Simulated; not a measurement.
# Br2Mg2Cd2Se6, r2SCAN: a self-consistent calculation at fixed positions

Program: an electronic-structure code (development build), plane waves with its own PAW datasets. The cell is a known structure type with other elements put in, at an estimated volume. It was generated, and needn't be a real material.

## Input

Lengths are in Å, energies in eV and positions fractional. Keys for the starting density, mixing and convergence are left out.

```yaml
crystal:
  lattice:
    - [4.036497, 0.0, 0.0]
    - [2.018248, -7.498523, 0.0]
    - [0.0, 0.0, -10.523764]
  atoms:
    - { symbol: Br, position: [0.0, 0.0, 0.0] }
    - { symbol: Br, position: [0.0, 0.0, 0.5] }
    - { symbol: Mg, position: [0.74256, 0.51488, 0.75] }
    - { symbol: Mg, position: [0.25744, 0.48512, 0.25] }
    - { symbol: Cd, position: [0.45839, 0.08322, 0.75] }
    - { symbol: Cd, position: [0.54161, 0.91678, 0.25] }
    - { symbol: Se, position: [0.3793, 0.2414, 0.95402] }
    - { symbol: Se, position: [0.6207, 0.7586, 0.45402] }
    - { symbol: Se, position: [0.6207, 0.7586, 0.04598] }
    - { symbol: Se, position: [0.3793, 0.2414, 0.54598] }
    - { symbol: Se, position: [0.05984, 0.88032, 0.75] }
    - { symbol: Se, position: [0.94016, 0.11968, 0.25] }
kpoints:
  mp_grid: { grid: [5, 3, 2], shift: [0.0, 0.0, 0.0] }
magnetization:
  spin_polarized: false
scf:
  occupations: { method: cold, width: 0.2785 }
  lower_state_search: "off"
hamiltonian:
  pseudopotentials: { kind: paw }
  xc: r2scan
basis:
  ecutwfc: 500
```

## Result

- Free energy: -58840.1526 eV per cell, -4903.3461 eV per atom (its zero depends on the PAW datasets)
- Energy extrapolated to zero smearing: -58840.1259 eV per cell
- Valence electrons: 170
- k-points at the start of the run: 16
- Spin: not polarised

Electrons near each atom are the smooth valence density's integral over a sphere (radii in Å: Br 1.40, Mg 1.40, Cd 1.40, Se 1.40). The spheres may overlap, only waves up to 11 Å⁻¹ are summed, and the values aren't ionic charges.

| Atom | Electrons |
|---|---|
| Br 1 | 6.04 |
| Br 2 | 6.04 |
| Mg 3 | 8.45 |
| Mg 4 | 8.45 |
| Cd 5 | 19.02 |
| Cd 6 | 19.02 |
| Se 7 | 14.93 |
| Se 8 | 14.93 |
| Se 9 | 14.93 |
| Se 10 | 14.93 |
| Se 11 | 15.05 |
| Se 12 | 15.05 |

Long-wave Fourier components of the smooth valence density, as its integral over the cell times exp(-iG·r), in electrons:

| h k l | d, Å | Re | Im |
|---|---|---|---|
| 0 1 0 | 7.498 | 51.0 | 0.00 |
| 0 1 1 | 6.107 | 13.0 | 0.00 |
| 0 1 -1 | 6.107 | -13.0 | 0.00 |
| 0 0 2 | 5.262 | -22.1 | 0.00 |
| 0 1 2 | 4.307 | -20.3 | 0.00 |
| 0 1 -2 | 4.307 | -20.3 | 0.00 |
| 1 1 0 | 3.898 | -35.7 | 0.00 |
| 1 0 0 | 3.898 | -35.7 | 0.00 |
| 0 2 0 | 3.749 | -9.57 | 0.00 |
| 1 0 1 | 3.655 | 11.3 | 0.00 |
| 1 0 -1 | 3.655 | -11.3 | 0.00 |
| 1 1 1 | 3.655 | -11.3 | 0.00 |
| 1 1 -1 | 3.655 | 11.3 | 0.00 |
| 0 2 1 | 3.532 | 5.79 | 0.00 |

This state isn't known to be the ground state.
